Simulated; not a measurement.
# YNi2Si2, HSE06: a self-consistent calculation at fixed positions

Program: an electronic-structure code (development build), plane waves with its own PAW datasets. The cell is a known structure type with other elements put in, then strained and with its atoms displaced. It was generated, and needn't be a real material.

## Input

Lengths are in Å, energies in eV and positions fractional. Keys for the starting density, mixing and convergence are left out.

```yaml
crystal:
  lattice:
    - [-0.100426, 4.085313, 0.037808]
    - [3.998989, -0.100426, -0.033966]
    - [1.989803, 1.94734, -4.869572]
  atoms:
    - { symbol: "Y", position: [0.979698, 0.995612, 0.9971] }
    - { symbol: Ni, position: [0.722196, 0.23871, 0.501921], spin: 2.0 }
    - { symbol: Ni, position: [0.245054, 0.758738, 0.499199], spin: -2.0 }
    - { symbol: Si, position: [0.388506, 0.372689, 0.24684] }
    - { symbol: Si, position: [0.619179, 0.594987, 0.759641] }
kpoints:
  mp_grid: { grid: [5, 5, 4], shift: [0, 0, 0] }
magnetization:
  spin_polarized: true
scf:
  occupations: { method: fermi_dirac }
hamiltonian:
  pseudopotentials: { kind: paw }
  xc: hse06
basis:
  ecutwfc: 420
```

## Result

- Free energy: -16803.1784 eV per cell, -3360.6357 eV per atom (its zero depends on the PAW datasets)
- Energy extrapolated to zero smearing: -16803.1618 eV per cell
- Valence electrons: 55
- k-points at the start of the run: 51
- Spin: collinear
- Total spin moment of the cell: about -1.5 μB

Electrons near each atom are the smooth valence density's integral over a sphere (radii in Å: Y 1.40, Ni 1.38, Si 1.40). The spheres may overlap, only waves up to 11 Å⁻¹ are summed, and the values aren't ionic charges. The spin moments are the program's own, from other spheres that don't overlap.

| Atom | Electrons | Spin moment, μB |
|---|---|---|
| Y 1 | 8.84 | -0.04 |
| Ni 2 | 17.85 | -0.73 |
| Ni 3 | 17.82 | -0.75 |
| Si 4 | 3.69 | -0.01 |
| Si 5 | 3.62 | -0.01 |

Long-wave Fourier components of the smooth valence density, as its integral over the cell times exp(-iG·r), in electrons:

| h k l | d, Å | Re | Im |
|---|---|---|---|
| 0 0 1 | 4.870 | -24.0 | 0.25 |
| 1 0 0 | 3.788 | 1.65 | 0.70 |
| 1 0 1 | 3.740 | 5.87 | 1.26 |
| 0 1 1 | 3.717 | 2.48 | 0.10 |
| 0 1 0 | 3.675 | 5.65 | -0.08 |
| 1 -1 0 | 2.928 | -19.9 | -2.35 |
| 1 1 1 | 2.787 | -19.7 | -1.90 |
| 1 0 -1 | 2.563 | 6.96 | 0.66 |
| 0 1 2 | 2.540 | 6.12 | 0.32 |
| 1 -1 -1 | 2.537 | 29.0 | 2.80 |
| 1 0 2 | 2.519 | 3.46 | 0.48 |
| 0 1 -1 | 2.500 | 2.92 | 0.10 |
| 1 -1 1 | 2.483 | 28.5 | 2.72 |
| 0 0 2 | 2.435 | 27.1 | 0.02 |

This state isn't known to be the ground state.
